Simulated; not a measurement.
# Na6C2, PBE: a self-consistent calculation at fixed positions

Program: an electronic-structure code (development build), plane waves with its own PAW datasets. The cell is a known structure type with other elements put in, then strained and with its atoms displaced. It was generated, and needn't be a real material.

## Input

Lengths are in Å, energies in eV and positions fractional. Keys for the starting density, mixing and convergence are left out.

```yaml
crystal:
  lattice:
    - [2.608852, 4.17668, -0.023484]
    - [-2.445225, 4.08221, -0.003107]
    - [-0.036166, -0.027248, 8.381919]
  atoms:
    - { symbol: Na, position: [0.030973, 0.994606, 0.23897] }
    - { symbol: Na, position: [0.008027, 0.992216, 0.745356] }
    - { symbol: Na, position: [0.316421, 0.327657, 0.578446] }
    - { symbol: Na, position: [0.690883, 0.66273, 0.068223] }
    - { symbol: Na, position: [0.334353, 0.345385, 0.918288] }
    - { symbol: Na, position: [0.654339, 0.675476, 0.43891] }
    - { symbol: C, position: [0.323504, 0.353502, 0.244915] }
    - { symbol: C, position: [0.664371, 0.689836, 0.746496] }
kpoints:
  mp_grid: { grid: [4, 4, 2], shift: [0.5, 0.5, 0.0] }
magnetization:
  spin_polarized: false
scf:
  occupations: { method: fermi_dirac }
  lower_state_search: "off"
hamiltonian:
  pseudopotentials: { kind: paw }
  xc: pbe
basis:
  ecutwfc: 420
```

## Result

- Free energy: -9412.4032 eV per cell, -1176.5504 eV per atom (its zero depends on the PAW datasets)
- Energy extrapolated to zero smearing: -9412.2547 eV per cell
- Valence electrons: 62
- k-points at the start of the run: 16
- Spin: not polarised

Electrons near each atom are the smooth valence density's integral over a sphere (radii in Å: Na 1.40, C 1.06). The spheres may overlap, only waves up to 11 Å⁻¹ are summed, and the values aren't ionic charges.

| Atom | Electrons |
|---|---|
| Na 1 | 8.29 |
| Na 2 | 8.30 |
| Na 3 | 8.29 |
| Na 4 | 8.28 |
| Na 5 | 8.29 |
| Na 6 | 8.29 |
| C 7 | 3.16 |
| C 8 | 3.18 |

Long-wave Fourier components of the smooth valence density, as its integral over the cell times exp(-iG·r), in electrons:

| h k l | d, Å | Re | Im |
|---|---|---|---|
| 0 0 1 | 8.382 | 0.15 | 1.50 |
| 1 0 0 | 4.384 | -2.14 | -2.10 |
| 0 1 0 | 4.237 | -3.24 | 1.35 |
| 0 0 2 | 4.191 | -3.08 | -2.10 |
| 1 1 0 | 4.127 | -4.44 | -0.74 |
| 1 0 -1 | 3.901 | -3.82 | 1.39 |
| 1 0 1 | 3.868 | 5.99 | 0.12 |
| 0 1 1 | 3.787 | 4.95 | -0.18 |
| 0 1 -1 | 3.775 | -6.37 | 0.03 |
| 1 1 -1 | 3.712 | 7.53 | 2.26 |
| 1 1 1 | 3.693 | -6.03 | 0.48 |
| 1 0 -2 | 3.045 | -19.0 | 5.98 |
| 1 0 2 | 3.014 | -18.0 | 0.77 |
| 0 1 2 | 2.985 | -19.1 | -0.21 |

This state isn't known to be the ground state.
